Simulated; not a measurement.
# O6F2K6C2, r2SCAN: a self-consistent calculation at fixed positions

Program: an electronic-structure code (development build), plane waves with its own PAW datasets. The cell is disordered. It was generated, and needn't be a real material.

## Input

Lengths are in Å, energies in eV and positions fractional. Keys for the starting density, mixing and convergence are left out.

```yaml
crystal:
  lattice:
    - [6.35336, -0.129498, 0.950648]
    - [0.413111, 5.929487, 1.018584]
    - [-0.347211, 1.675827, 7.776574]
  atoms:
    - { symbol: O, position: [0.48506, 0.781083, 0.808061] }
    - { symbol: O, position: [0.350503, 0.848968, 0.338003] }
    - { symbol: O, position: [0.51596, 0.756582, 0.186084] }
    - { symbol: O, position: [0.989527, 0.122765, 0.420248] }
    - { symbol: O, position: [0.982636, 0.849577, 0.603776] }
    - { symbol: O, position: [0.451905, 0.496041, 0.718832] }
    - { symbol: F, position: [0.182454, 0.71207, 0.519111] }
    - { symbol: F, position: [0.172184, 0.710681, 0.746253] }
    - { symbol: K, position: [0.165623, 0.560231, 0.194725] }
    - { symbol: K, position: [0.759259, 0.058237, 0.836255] }
    - { symbol: K, position: [0.241643, 0.134981, 0.914245] }
    - { symbol: K, position: [0.741727, 0.639633, 0.462018] }
    - { symbol: K, position: [0.484291, 0.148874, 0.475153] }
    - { symbol: K, position: [0.708887, 0.458438, 0.051811] }
    - { symbol: C, position: [0.921212, 0.949279, 0.153507] }
    - { symbol: C, position: [0.966198, 0.530445, 0.747362] }
kpoints:
  mp_grid: { grid: [3, 3, 3], shift: [0.5, 0.0, 0.0] }
magnetization:
  spin_polarized: false
scf:
  occupations: { method: fermi_dirac }
  lower_state_search: "off"
hamiltonian:
  pseudopotentials: { kind: paw }
  xc: r2scan
basis:
  ecutwfc: 500
```

## Result

- Free energy: -14757.9431 eV per cell, -922.3714 eV per atom (its zero depends on the PAW datasets)
- Energy extrapolated to zero smearing: -14757.7433 eV per cell
- Valence electrons: 112
- k-points at the start of the run: 14
- Spin: not polarised

Electrons near each atom are the smooth valence density's integral over a sphere (radii in Å: O 0.95, F 0.96, K 1.40, C 1.06). The spheres may overlap, only waves up to 11 Å⁻¹ are summed, and the values aren't ionic charges.

| Atom | Electrons |
|---|---|
| O 1 | 5.37 |
| O 2 | 5.36 |
| O 3 | 5.43 |
| O 4 | 5.37 |
| O 5 | 5.41 |
| O 6 | 5.36 |
| F 7 | 6.64 |
| F 8 | 6.65 |
| K 9 | 7.88 |
| K 10 | 7.89 |
| K 11 | 7.89 |
| K 12 | 7.94 |
| K 13 | 7.83 |
| K 14 | 7.89 |
| C 15 | 3.13 |
| C 16 | 3.20 |

Long-wave Fourier components of the smooth valence density, as the integral over the cell of the density times exp(-iG·r), in electrons:

| h k l | d, Å | Re | Im |
|---|---|---|---|
| 0 0 1 | 7.380 | -8.62 | 7.51 |
| 1 0 0 | 6.390 | -1.78 | -6.95 |
| 0 1 0 | 5.601 | 0.48 | 23.1 |
| 0 1 1 | 5.538 | -3.68 | -8.68 |
| 1 0 1 | 5.023 | -2.97 | 5.35 |
| 1 0 -1 | 4.659 | -5.68 | 3.65 |
| 1 1 1 | 4.401 | -13.8 | -4.00 |
| 1 1 0 | 4.298 | 11.7 | -0.48 |
| 1 -1 0 | 4.131 | -6.09 | -0.66 |
| 1 -1 -1 | 3.998 | 0.34 | 7.34 |
| 0 1 -1 | 3.838 | -2.84 | -10.2 |
| 0 1 2 | 3.778 | 17.5 | 2.83 |
| 0 0 2 | 3.690 | -2.85 | 5.20 |
| 1 1 2 | 3.413 | 6.86 | -14.1 |

This state isn't known to be the ground state.
